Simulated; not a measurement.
# Li3TlRh, a composed functional: a self-consistent calculation at fixed positions

Program: an electronic-structure code (development build), plane waves with its own PAW datasets. The cell is a known structure type with other elements put in, at an estimated volume. It was generated, and needn't be a real material.

## Input

Lengths are in Å, energies in eV and positions fractional. Keys for the starting density, mixing and convergence are left out.

```yaml
crystal:
  lattice:
    - [4.130996, 0.0, 0.0]
    - [0.0, 4.130996, 0.0]
    - [0.0, 0.0, 4.130996]
  atoms:
    - { symbol: Li, position: [0.5, 0.0, 0.0] }
    - { symbol: Li, position: [0.0, 0.5, 0.0] }
    - { symbol: Li, position: [0.0, 0.0, 0.5] }
    - { symbol: Tl, position: [0.5, 0.5, 0.5] }
    - { symbol: Rh, position: [0.0, 0.0, 0.0] }
kpoints:
  mp_grid: { grid: [4, 4, 4], shift: [0.0, 0.0, 0.0] }
magnetization:
  spin_polarized: false
scf:
  occupations: { method: fermi_dirac }
  lower_state_search: "off"
hamiltonian:
  pseudopotentials: { kind: paw }
  xc: { exchange: { rpw86: 0.25, pbe: 0.75 }, correlation: pbe }
basis:
  ecutwfc: 420
```

## Result

- Free energy: -18491.5869 eV per cell, -3698.3174 eV per atom (its zero depends on the PAW datasets)
- Energy extrapolated to zero smearing: -18491.5624 eV per cell
- Valence electrons: 39
- k-points at the start of the run: 10
- Spin: not polarised

Electrons near each atom are the smooth valence density's integral over a sphere (radii in Å: Li 1.40, Tl 1.40, Rh 1.40). The spheres may overlap, only waves up to 11 Å⁻¹ are summed, and the values aren't ionic charges.

| Atom | Electrons |
|---|---|
| Li 1 | 4.06 |
| Li 2 | 4.06 |
| Li 3 | 4.06 |
| Tl 4 | 11.30 |
| Rh 5 | 16.61 |

Long-wave Fourier components of the smooth valence density, as its integral over the cell times exp(-iG·r), in electrons:

| h k l | d, Å | Re | Im |
|---|---|---|---|
| 0 0 1 | 4.131 | 6.52 | 0.00 |
| 0 1 0 | 4.131 | 6.52 | 0.00 |
| 1 0 0 | 4.131 | 6.52 | 0.00 |
| 0 1 1 | 2.921 | 15.4 | 0.00 |
| 0 1 -1 | 2.921 | 15.4 | 0.00 |
| 1 0 1 | 2.921 | 15.4 | 0.00 |
| 1 0 -1 | 2.921 | 15.4 | 0.00 |
| 1 1 0 | 2.921 | 15.4 | 0.00 |
| 1 -1 0 | 2.921 | 15.4 | 0.00 |
| 1 1 1 | 2.385 | -1.47 | 0.00 |
| 1 1 -1 | 2.385 | -1.47 | 0.00 |
| 1 -1 1 | 2.385 | -1.47 | 0.00 |
| 1 -1 -1 | 2.385 | -1.47 | 0.00 |
| 0 0 2 | 2.066 | 15.6 | 0.00 |

This state isn't known to be the ground state.
